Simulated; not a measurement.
# I6Cs2Pt, LDA: a self-consistent calculation at fixed positions

Program: an electronic-structure code (development build), plane waves with its own PAW datasets. The cell matches entry 1530777 of the Crystallography Open Database, at 1.040 times its volume per atom.

## Input

Lengths are in Å, energies in eV and positions fractional. Keys for the starting density, mixing and convergence are left out.

```yaml
crystal:
  lattice:
    - [0.0, 5.755835, 5.755835]
    - [5.755835, 0.0, 5.755835]
    - [5.755835, 5.755835, 0.0]
  atoms:
    - { symbol: I, position: [0.7647, 0.2353, 0.2353] }
    - { symbol: I, position: [0.2353, 0.7647, 0.2353] }
    - { symbol: I, position: [0.2353, 0.7647, 0.7647] }
    - { symbol: I, position: [0.7647, 0.2353, 0.7647] }
    - { symbol: I, position: [0.2353, 0.2353, 0.7647] }
    - { symbol: I, position: [0.7647, 0.7647, 0.2353] }
    - { symbol: Cs, position: [0.25, 0.25, 0.25] }
    - { symbol: Cs, position: [0.75, 0.75, 0.75] }
    - { symbol: Pt, position: [0.0, 0.0, 0.0] }
kpoints:
  mp_grid: { grid: [3, 3, 3], shift: [0.0, 0.0, 0.0] }
magnetization:
  spin_polarized: false
scf:
  occupations: { method: cold, width: 0.0199 }
  lower_state_search: "off"
hamiltonian:
  pseudopotentials: { kind: paw }
  xc: lda
basis:
  ecutwfc: 420
```

## Result

- Free energy: -67397.1943 eV per cell, -7488.5771 eV per atom (its zero depends on the PAW datasets)
- Energy extrapolated to zero smearing: -67397.1943 eV per cell
- Valence electrons: 138
- k-points at the start of the run: 4
- Spin: not polarised

Electrons near each atom are the smooth valence density's integral over a sphere (radii in Å: I 1.40, Cs 1.40, Pt 1.40). The spheres may overlap, only waves up to 11 Å⁻¹ are summed, and the values aren't ionic charges.

| Atom | Electrons |
|---|---|
| I 1 | 15.06 |
| I 2 | 15.06 |
| I 3 | 15.06 |
| I 4 | 15.06 |
| I 5 | 15.06 |
| I 6 | 15.06 |
| Cs 7 | 6.67 |
| Cs 8 | 6.67 |
| Pt 9 | 16.91 |

Long-wave Fourier components of the smooth valence density, as its integral over the cell times exp(-iG·r), in electrons:

| h k l | d, Å | Re | Im |
|---|---|---|---|
| 0 1 0 | 6.646 | 24.4 | 0.00 |
| 1 0 0 | 6.646 | 24.4 | 0.00 |
| 1 1 1 | 6.646 | 24.4 | 0.00 |
| 0 0 1 | 6.646 | 24.4 | 0.00 |
| 0 1 1 | 5.756 | 32.0 | 0.00 |
| 1 0 1 | 5.756 | 32.0 | 0.00 |
| 1 1 0 | 5.756 | 32.0 | 0.00 |
| 1 1 2 | 4.070 | -1.54 | 0.00 |
| 1 -1 0 | 4.070 | -1.54 | 0.00 |
| 0 1 -1 | 4.070 | -1.54 | 0.00 |
| 1 0 -1 | 4.070 | -1.54 | 0.00 |
| 1 2 1 | 4.070 | -1.54 | 0.00 |
| 2 1 1 | 4.070 | -1.54 | 0.00 |
| 0 2 1 | 3.471 | 10.1 | 0.00 |

This state isn't known to be the ground state.
